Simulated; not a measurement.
# LuH2, PBE: a self-consistent calculation at fixed positions

Program: an electronic-structure code (development build), plane waves with its own PAW datasets. The cell is a known structure type with other elements put in, then strained and with its atoms displaced. It was generated, and needn't be a real material.

## Input

Lengths are in Å, energies in eV and positions fractional. Keys for the starting density, mixing and convergence are left out.

```yaml
crystal:
  lattice:
    - [0.027847, 2.686651, 2.657296]
    - [2.629601, 0.050544, 2.634598]
    - [2.678311, 2.712664, 0.001834]
  atoms:
    - { symbol: Lu, position: [0.025283, 0.002418, 0.980216] }
    - { symbol: H, position: [0.245578, 0.228679, 0.290928] }
    - { symbol: H, position: [0.751307, 0.747498, 0.744359] }
kpoints:
  mp_grid: { grid: [6, 6, 6], shift: [0.5, 0.5, 0.5] }
magnetization:
  spin_polarized: false
scf:
  occupations: { method: fermi_dirac }
  lower_state_search: "off"
hamiltonian:
  pseudopotentials: { kind: paw }
  xc: pbe
basis:
  ecutwfc: 420
```

## Result

- Free energy: -14765.8663 eV per cell, -4921.9554 eV per atom (its zero depends on the PAW datasets)
- Energy extrapolated to zero smearing: -14765.8562 eV per cell
- Valence electrons: 27
- k-points at the start of the run: 108
- Spin: not polarised

Electrons near each atom are the smooth valence density's integral over a sphere (radii in Å: Lu 1.40, H 0.66). The spheres may overlap, only waves up to 11 Å⁻¹ are summed, and the values aren't ionic charges.

| Atom | Electrons |
|---|---|
| Lu 1 | 22.80 |
| H 2 | 0.66 |
| H 3 | 0.66 |

Long-wave Fourier components of the smooth valence density, as its integral over the cell times exp(-iG·r), in electrons:

| h k l | d, Å | Re | Im |
|---|---|---|---|
| 1 1 1 | 3.094 | 17.5 | -0.87 |
| 0 0 1 | 3.091 | 17.0 | 2.18 |
| 1 0 0 | 3.051 | 17.1 | -2.73 |
| 0 1 0 | 3.017 | 17.2 | -0.26 |
| 1 0 1 | 2.674 | 14.7 | -0.41 |
| 1 1 0 | 2.645 | 14.3 | -2.88 |
| 0 1 1 | 2.639 | 14.5 | 1.79 |
| 1 1 2 | 1.906 | 12.8 | 0.77 |
| 2 1 1 | 1.889 | 12.5 | -2.47 |
| 1 0 -1 | 1.876 | 12.1 | -3.17 |
| 0 1 -1 | 1.871 | 12.4 | -1.47 |
| 1 2 1 | 1.861 | 12.5 | -0.71 |
| 1 -1 0 | 1.852 | 12.3 | -1.71 |
| 2 1 2 | 1.625 | 9.59 | -0.81 |

This state isn't known to be the ground state.
